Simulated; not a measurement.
# Ba4S12Ti4, r2SCAN: a self-consistent calculation at fixed positions

Program: an electronic-structure code (development build), plane waves with its own PAW datasets. The cell is a slab in vacuum. It was generated, and needn't be a real material.

## Input

Lengths are in Å, energies in eV and positions fractional. Keys for the starting density, mixing and convergence are left out.

```yaml
crystal:
  lattice:
    - [6.509839, 0.0, 0.0]
    - [-0.079637, 5.873774, 0.0]
    - [0.0, 0.0, 18.99219]
  atoms:
    - { symbol: Ba, position: [0.150943, 0.278856, 0.124809] }
    - { symbol: Ba, position: [0.66786, 0.27217, 0.426953] }
    - { symbol: Ba, position: [0.61025, 0.771602, 0.02608] }
    - { symbol: Ba, position: [0.200143, 0.777948, 0.331529] }
    - { symbol: S, position: [0.413437, 0.228565, 0.279679] }
    - { symbol: S, position: [0.941621, 0.304614, 0.569466] }
    - { symbol: S, position: [0.08375, 0.725882, 0.034612] }
    - { symbol: S, position: [0.639141, 0.792463, 0.344694] }
    - { symbol: S, position: [0.902389, 0.268844, 0.276678] }
    - { symbol: S, position: [0.455572, 0.332796, 0.584455] }
    - { symbol: S, position: [0.879716, 0.767592, 0.175033] }
    - { symbol: S, position: [0.467647, 0.765675, 0.485954] }
    - { symbol: S, position: [0.674529, 0.277938, 0.124155] }
    - { symbol: S, position: [0.22011, 0.305965, 0.435793] }
    - { symbol: S, position: [0.396151, 0.764994, 0.181436] }
    - { symbol: S, position: [0.980368, 0.794421, 0.485722] }
    - { symbol: Ti, position: [0.667051, 0.522322, 0.229319] }
    - { symbol: Ti, position: [0.195043, 0.573243, 0.533347] }
    - { symbol: Ti, position: [0.672659, 0.022919, 0.237889] }
    - { symbol: Ti, position: [0.182895, 0.042724, 0.534878] }
kpoints:
  mp_grid: { grid: [3, 3, 1], shift: [0.5, 0.0, 0.0] }
magnetization:
  spin_polarized: false
scf:
  occupations: { method: fermi_dirac }
  lower_state_search: "off"
hamiltonian:
  pseudopotentials: { kind: paw }
  xc: r2scan
basis:
  ecutwfc: 500
```

## Result

- Free energy: -44776.3679 eV per cell, -2238.8184 eV per atom (its zero depends on the PAW datasets)
- Energy extrapolated to zero smearing: -44776.3310 eV per cell
- Valence electrons: 160
- k-points at the start of the run: 5
- Spin: not polarised

Electrons near each atom are the smooth valence density's integral over a sphere (radii in Å: Ba 1.40, S 1.32, Ti 1.40). The spheres may overlap, only waves up to 11 Å⁻¹ are summed, and the values aren't ionic charges.

| Atom | Electrons |
|---|---|
| Ba 1 | 7.31 |
| Ba 2 | 7.35 |
| Ba 3 | 7.29 |
| Ba 4 | 7.35 |
| S 5 | 5.49 |
| S 6 | 5.39 |
| S 7 | 5.20 |
| S 8 | 5.41 |
| S 9 | 5.56 |
| S 10 | 5.24 |
| S 11 | 5.48 |
| S 12 | 5.36 |
| S 13 | 5.38 |
| S 14 | 5.41 |
| S 15 | 5.39 |
| S 16 | 5.64 |
| Ti 17 | 11.11 |
| Ti 18 | 11.40 |
| Ti 19 | 11.34 |
| Ti 20 | 11.10 |

Long-wave Fourier components of the smooth valence density, as its integral over the cell times exp(-iG·r), in electrons:

| h k l | d, Å | Re | Im |
|---|---|---|---|
| 0 0 1 | 18.992 | -35.6 | -69.9 |
| 0 0 2 | 9.496 | 14.2 | -22.1 |
| 1 0 0 | 6.509 | -5.79 | -1.51 |
| 0 0 3 | 6.331 | -27.7 | 21.7 |
| 1 0 1 | 6.158 | 14.7 | 33.9 |
| 1 0 -1 | 6.158 | -24.5 | 9.45 |
| 0 1 0 | 5.874 | -2.71 | 2.68 |
| 0 1 1 | 5.612 | 3.59 | 7.97 |
| 0 1 -1 | 5.612 | -2.10 | 12.9 |
| 1 0 2 | 5.369 | 11.9 | -35.0 |
| 1 0 -2 | 5.369 | 18.3 | -24.5 |
| 0 1 2 | 4.995 | -8.79 | 12.7 |
| 0 1 -2 | 4.995 | 2.16 | 1.42 |
| 0 0 4 | 4.748 | 28.9 | -14.4 |

This state isn't known to be the ground state.
